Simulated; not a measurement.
# BeCu, a composed functional: a self-consistent calculation at fixed positions

Program: an electronic-structure code (development build), plane waves with its own PAW datasets. The cell matches entry 9008807 of the Crystallography Open Database, at 1.001 times its volume per atom.

## Input

Lengths are in Å, energies in eV and positions fractional. Keys for the starting density, mixing and convergence are left out.

```yaml
crystal:
  lattice:
    - [2.698713, 0.0, 0.0]
    - [0.0, 2.698713, 0.0]
    - [0.0, 0.0, 2.698713]
  atoms:
    - { symbol: Be, position: [0.0, 0.0, 0.0] }
    - { symbol: Cu, position: [0.5, 0.5, 0.5] }
kpoints:
  mp_grid: { grid: [4, 4, 4], shift: [0, 0, 0] }
magnetization:
  spin_polarized: false
scf:
  occupations: { method: fermi_dirac }
hamiltonian:
  pseudopotentials: { kind: paw }
  xc: { preset: r2scan0, exx: 0.172 }
basis:
  ecutwfc: 500
```

## Result

The hybrid ran on the mesh above. Its free energy and density were then corrected to a 7×7×7 mesh, by adding the change that an r2SCAN run showed between the two meshes.

- Free energy: -6723.2843 eV per cell, -3361.6421 eV per atom (its zero depends on the PAW datasets)
- Valence electrons: 21
- k-points at the start of the run: 10
- Spin: not polarised

Electrons near each atom are the smooth valence density's integral over a sphere (radii in Å: Be 1.31, Cu 1.40). The spheres may overlap, only waves up to 11 Å⁻¹ are summed, and the values aren't ionic charges.

| Atom | Electrons |
|---|---|
| Be 1 | 2.12 |
| Cu 2 | 19.09 |

Long-wave Fourier components of the smooth valence density, as its integral over the cell times exp(-iG·r), in electrons:

| h k l | d, Å | Re | Im |
|---|---|---|---|
| 0 0 1 | 2.699 | -13.5 | 0.00 |
| 0 1 0 | 2.699 | -13.5 | 0.00 |
| 1 0 0 | 2.699 | -13.5 | 0.00 |
| 0 1 1 | 1.908 | 10.9 | 0.00 |
| 0 1 -1 | 1.908 | 10.9 | 0.00 |
| 1 0 1 | 1.908 | 10.9 | 0.00 |
| 1 0 -1 | 1.908 | 10.9 | 0.00 |
| 1 1 0 | 1.908 | 10.9 | 0.00 |
| 1 -1 0 | 1.908 | 10.9 | 0.00 |
| 1 1 1 | 1.558 | -9.07 | 0.00 |
| 1 1 -1 | 1.558 | -9.07 | 0.00 |
| 1 -1 1 | 1.558 | -9.07 | 0.00 |
| 1 -1 -1 | 1.558 | -9.07 | 0.00 |
| 0 0 2 | 1.349 | 7.47 | 0.00 |

This state isn't known to be the ground state.
